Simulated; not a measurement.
# Pt3Er, r2SCAN: a self-consistent calculation at fixed positions

Program: an electronic-structure code (development build), plane waves with its own PAW datasets. The cell is a known structure type with other elements put in, at an estimated volume. It was generated, and needn't be a real material.

## Input

Lengths are in Å, energies in eV and positions fractional. Keys for the starting density, mixing and convergence are left out.

```yaml
crystal:
  lattice:
    - [3.86042, 0.0, 0.0]
    - [0.0, 3.86042, 0.0]
    - [0.0, 0.0, 3.86042]
  atoms:
    - { symbol: Pt, position: [0.0, 0.5, 0.5] }
    - { symbol: Pt, position: [0.5, 0.0, 0.5] }
    - { symbol: Pt, position: [0.5, 0.5, 0.0] }
    - { symbol: Er, position: [0.0, 0.0, 0.0] }
kpoints:
  mp_grid: { grid: [5, 5, 5], shift: [0.5, 0.5, 0.5] }
magnetization:
  spin_polarized: false
scf:
  occupations: { method: fermi_dirac }
  lower_state_search: standard
hamiltonian:
  pseudopotentials: { kind: paw }
  xc: r2scan
basis:
  ecutwfc: 500
```

## Result

- Free energy: -49709.3795 eV per cell, -12427.3449 eV per atom (its zero depends on the PAW datasets)
- Energy extrapolated to zero smearing: -49709.1641 eV per cell
- Valence electrons: 76
- k-points at the start of the run: 63 (the crystal's symmetry wasn't imposed)
- Spin: not polarised

Electrons near each atom are the smooth valence density's integral over a sphere (radii in Å: Pt 1.40, Er 1.40). The spheres may overlap, only waves up to 11 Å⁻¹ are summed, and the values aren't ionic charges.

| Atom | Electrons |
|---|---|
| Pt 1 | 17.43 |
| Pt 2 | 17.43 |
| Pt 3 | 17.43 |
| Er 4 | 20.66 |

Long-wave Fourier components of the smooth valence density, as its integral over the cell times exp(-iG·r), in electrons:

| h k l | d, Å | Re | Im |
|---|---|---|---|
| 0 0 1 | 3.860 | 3.62 | 0.00 |
| 0 1 0 | 3.860 | 3.62 | 0.00 |
| 1 0 0 | 3.860 | 3.62 | 0.00 |
| 0 1 1 | 2.730 | 3.67 | 0.00 |
| 0 1 -1 | 2.730 | 3.67 | 0.00 |
| 1 0 1 | 2.730 | 3.67 | 0.00 |
| 1 0 -1 | 2.730 | 3.67 | 0.00 |
| 1 1 0 | 2.730 | 3.67 | 0.00 |
| 1 -1 0 | 2.730 | 3.67 | 0.00 |
| 1 1 1 | 2.229 | 34.2 | 0.00 |
| 1 1 -1 | 2.229 | 34.2 | 0.00 |
| 1 -1 1 | 2.229 | 34.2 | 0.00 |
| 1 -1 -1 | 2.229 | 34.2 | 0.00 |
| 0 0 2 | 1.930 | 27.6 | 0.00 |

This state isn't known to be the ground state.
